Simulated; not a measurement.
# Ba2WO6Fe, PBEsol: a self-consistent calculation at fixed positions

Program: an electronic-structure code (development build), plane waves with its own PAW datasets. The cell is strained, with displaced atoms. It was generated, and needn't be a real material.

## Input

Lengths are in Å, energies in eV and positions fractional. Keys for the starting density, mixing and convergence are left out.

```yaml
crystal:
  lattice:
    - [-0.043889, 4.007713, 4.118452]
    - [4.109758, -0.099371, 4.173935]
    - [4.128747, 4.082185, -0.11836]
  atoms:
    - { symbol: Ba, position: [0.229836, 0.255401, 0.249915] }
    - { symbol: Ba, position: [0.744325, 0.744057, 0.744362] }
    - { symbol: W, position: [0.974727, 0.014271, 0.0149] }
    - { symbol: O, position: [0.778986, 0.229212, 0.219849] }
    - { symbol: O, position: [0.246314, 0.75597, 0.233744] }
    - { symbol: O, position: [0.227481, 0.764596, 0.777376] }
    - { symbol: O, position: [0.766293, 0.23065, 0.780761] }
    - { symbol: O, position: [0.236236, 0.232911, 0.771808] }
    - { symbol: O, position: [0.76982, 0.784514, 0.218124] }
    - { symbol: Fe, position: [0.486032, 0.511371, 0.506469] }
kpoints:
  mp_grid: { grid: [4, 4, 4], shift: [0.5, 0.0, 0.0] }
magnetization:
  spin_polarized: false
scf:
  occupations: { method: fermi_dirac, width: 0.1466 }
  lower_state_search: "off"
hamiltonian:
  pseudopotentials: { kind: paw }
  xc: pbesol
basis:
  ecutwfc: 420
```

## Result

- Free energy: -29801.9890 eV per cell, -2980.1989 eV per atom (its zero depends on the PAW datasets)
- Energy extrapolated to zero smearing: -29801.7789 eV per cell
- Valence electrons: 86
- k-points at the start of the run: 32
- Spin: not polarised

Electrons near each atom are the smooth valence density's integral over a sphere (radii in Å: Ba 1.40, W 1.40, O 0.95, Fe 1.40). The spheres may overlap, only waves up to 11 Å⁻¹ are summed, and the values aren't ionic charges.

| Atom | Electrons |
|---|---|
| Ba 1 | 7.36 |
| Ba 2 | 7.36 |
| W 3 | 14.02 |
| O 4 | 5.82 |
| O 5 | 5.64 |
| O 6 | 5.64 |
| O 7 | 5.75 |
| O 8 | 5.63 |
| O 9 | 5.74 |
| Fe 10 | 15.24 |

Long-wave Fourier components of the smooth valence density, as its integral over the cell times exp(-iG·r), in electrons:

| h k l | d, Å | Re | Im |
|---|---|---|---|
| 0 0 1 | 4.868 | 1.80 | -0.32 |
| 0 1 0 | 4.840 | 0.01 | 0.10 |
| 1 0 0 | 4.753 | 0.66 | 0.20 |
| 1 1 1 | 4.687 | 0.55 | -0.01 |
| 1 1 0 | 4.202 | 22.5 | 0.72 |
| 0 1 1 | 4.141 | 22.3 | -3.97 |
| 1 0 1 | 4.092 | 22.3 | 1.04 |
| 0 1 -1 | 2.995 | 17.0 | -0.38 |
| 1 0 -1 | 2.972 | 16.6 | 4.41 |
| 1 2 1 | 2.927 | 16.2 | -0.62 |
| 1 -1 0 | 2.920 | 15.8 | 5.41 |
| 1 1 2 | 2.901 | 16.3 | -0.26 |
| 2 1 1 | 2.872 | 15.6 | 3.91 |
| 1 1 -1 | 2.564 | -4.60 | 0.82 |

This state isn't known to be the ground state.
